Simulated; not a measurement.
# Te16Cu8Cl8, r2SCAN: a self-consistent calculation at fixed positions

Program: an electronic-structure code (development build), plane waves with its own PAW datasets. The cell is a slab in vacuum. It was generated, and needn't be a real material.

## Input

Lengths are in Å, energies in eV and positions fractional. Keys for the starting density, mixing and convergence are left out.

```yaml
crystal:
  lattice:
    - [11.387887, 0.0, 0.0]
    - [-2.205278, 7.889935, 0.0]
    - [0.0, 0.0, 26.26786971]
  atoms:
    - { symbol: Te, position: [0.352895, 0.933629, 0.35592451] }
    - { symbol: Te, position: [0.337208, 0.891456, 0.53430767] }
    - { symbol: Te, position: [0.141512, 0.54604, 0.44037243] }
    - { symbol: Te, position: [0.131074, 0.549878, 0.62939792] }
    - { symbol: Te, position: [0.622745, 0.058424, 0.43107287] }
    - { symbol: Te, position: [0.620973, 0.01971, 0.61805448] }
    - { symbol: Te, position: [0.862457, 0.449812, 0.33584567] }
    - { symbol: Te, position: [0.851572, 0.422054, 0.52715622] }
    - { symbol: Cu, position: [0.231077, 0.073792, 0.41309391] }
    - { symbol: Cu, position: [0.251628, 0.063211, 0.60839576] }
    - { symbol: Cu, position: [0.245112, 0.409395, 0.32432997] }
    - { symbol: Cu, position: [0.248953, 0.400296, 0.51140029] }
    - { symbol: Cu, position: [0.757541, 0.923129, 0.35745506] }
    - { symbol: Cu, position: [0.715067, 0.861593, 0.55570603] }
    - { symbol: Cu, position: [0.742246, 0.551513, 0.4575788] }
    - { symbol: Cu, position: [0.724401, 0.511727, 0.64696518] }
    - { symbol: Te, position: [0.375214, 0.642574, 0.38455787] }
    - { symbol: Te, position: [0.345384, 0.584145, 0.58398195] }
    - { symbol: Te, position: [0.132436, 0.840374, 0.48515275] }
    - { symbol: Te, position: [0.113485, 0.816962, 0.67641076] }
    - { symbol: Te, position: [0.615395, 0.363411, 0.3968298] }
    - { symbol: Te, position: [0.617435, 0.322181, 0.57704755] }
    - { symbol: Te, position: [0.855485, 0.113147, 0.4875403] }
    - { symbol: Te, position: [0.85385, 0.067888, 0.67570018] }
    - { symbol: Cl, position: [0.118063, 0.185316, 0.36903019] }
    - { symbol: Cl, position: [0.103538, 0.178221, 0.56589101] }
    - { symbol: Cl, position: [0.370828, 0.247071, 0.46538054] }
    - { symbol: Cl, position: [0.366079, 0.218505, 0.65141815] }
    - { symbol: Cl, position: [0.867762, 0.765342, 0.41097681] }
    - { symbol: Cl, position: [0.886539, 0.766864, 0.60089979] }
    - { symbol: Cl, position: [0.612557, 0.725568, 0.32358924] }
    - { symbol: Cl, position: [0.624809, 0.689116, 0.5048552] }
kpoints:
  mp_grid: { grid: [2, 3, 1], shift: [0.5, 0.5, 0.0] }
magnetization:
  spin_polarized: false
scf:
  occupations: { method: gaussian, width: 0.0122 }
  lower_state_search: "off"
hamiltonian:
  pseudopotentials: { kind: paw }
  xc: r2scan
efield:
  axis: 3
  dipole_correction: true
basis:
  ecutwfc: 500
```

## Result

- Free energy: -173634.6341 eV per cell, -5426.0823 eV per atom (its zero depends on the PAW datasets)
- Energy extrapolated to zero smearing: -173634.6318 eV per cell
- Valence electrons: 464
- k-points at the start of the run: 3
- Spin: not polarised

Electrons near each atom are the smooth valence density's integral over a sphere (radii in Å: Te 1.40, Cu 1.40, Cl 1.28). The spheres may overlap, only waves up to 11 Å⁻¹ are summed, and the values aren't ionic charges.

| Atom | Electrons |
|---|---|
| Te 1 | 14.15 |
| Te 2 | 14.10 |
| Te 3 | 14.04 |
| Te 4 | 14.08 |
| Te 5 | 13.99 |
| Te 6 | 14.04 |
| Te 7 | 13.86 |
| Te 8 | 14.03 |
| Cu 9 | 18.77 |
| Cu 10 | 18.88 |
| Cu 11 | 18.17 |
| Cu 12 | 18.39 |
| Cu 13 | 18.25 |
| Cu 14 | 18.75 |
| Cu 15 | 18.68 |
| Cu 16 | 18.07 |
| Te 17 | 14.06 |
| Te 18 | 14.10 |
| Te 19 | 14.10 |
| Te 20 | 14.03 |
| Te 21 | 14.01 |
| Te 22 | 14.06 |
| Te 23 | 13.97 |
| Te 24 | 13.89 |
| Cl 25 | 6.31 |
| Cl 26 | 6.20 |
| Cl 27 | 6.25 |
| Cl 28 | 6.46 |
| Cl 29 | 6.23 |
| Cl 30 | 6.16 |
| Cl 31 | 6.23 |
| Cl 32 | 6.42 |

Long-wave Fourier components of the smooth valence density, as the integral over the cell of the density times exp(-iG·r), in electrons:

| h k l | d, Å | Re | Im |
|---|---|---|---|
| 0 0 1 | 26.268 | -360 | -4.66 |
| 0 0 2 | 13.134 | 130 | 4.27 |
| 1 0 0 | 10.967 | -5.15 | -3.83 |
| 1 0 1 | 10.121 | 0.21 | 19.0 |
| 1 0 -1 | 10.121 | 17.1 | -12.8 |
| 0 0 3 | 8.756 | 54.5 | 1.66 |
| 1 0 2 | 8.418 | -3.09 | -12.6 |
| 1 0 -2 | 8.418 | -18.0 | 10.5 |
| 0 1 0 | 7.890 | -0.95 | 4.54 |
| 0 1 1 | 7.556 | -2.80 | 14.0 |
| 0 1 -1 | 7.556 | 5.15 | -18.3 |
| 1 -1 0 | 7.421 | -3.77 | -6.52 |
| 1 -1 1 | 7.142 | 28.4 | 1.77 |
| 1 -1 -1 | 7.142 | -20.0 | 14.3 |

This state isn't known to be the ground state.
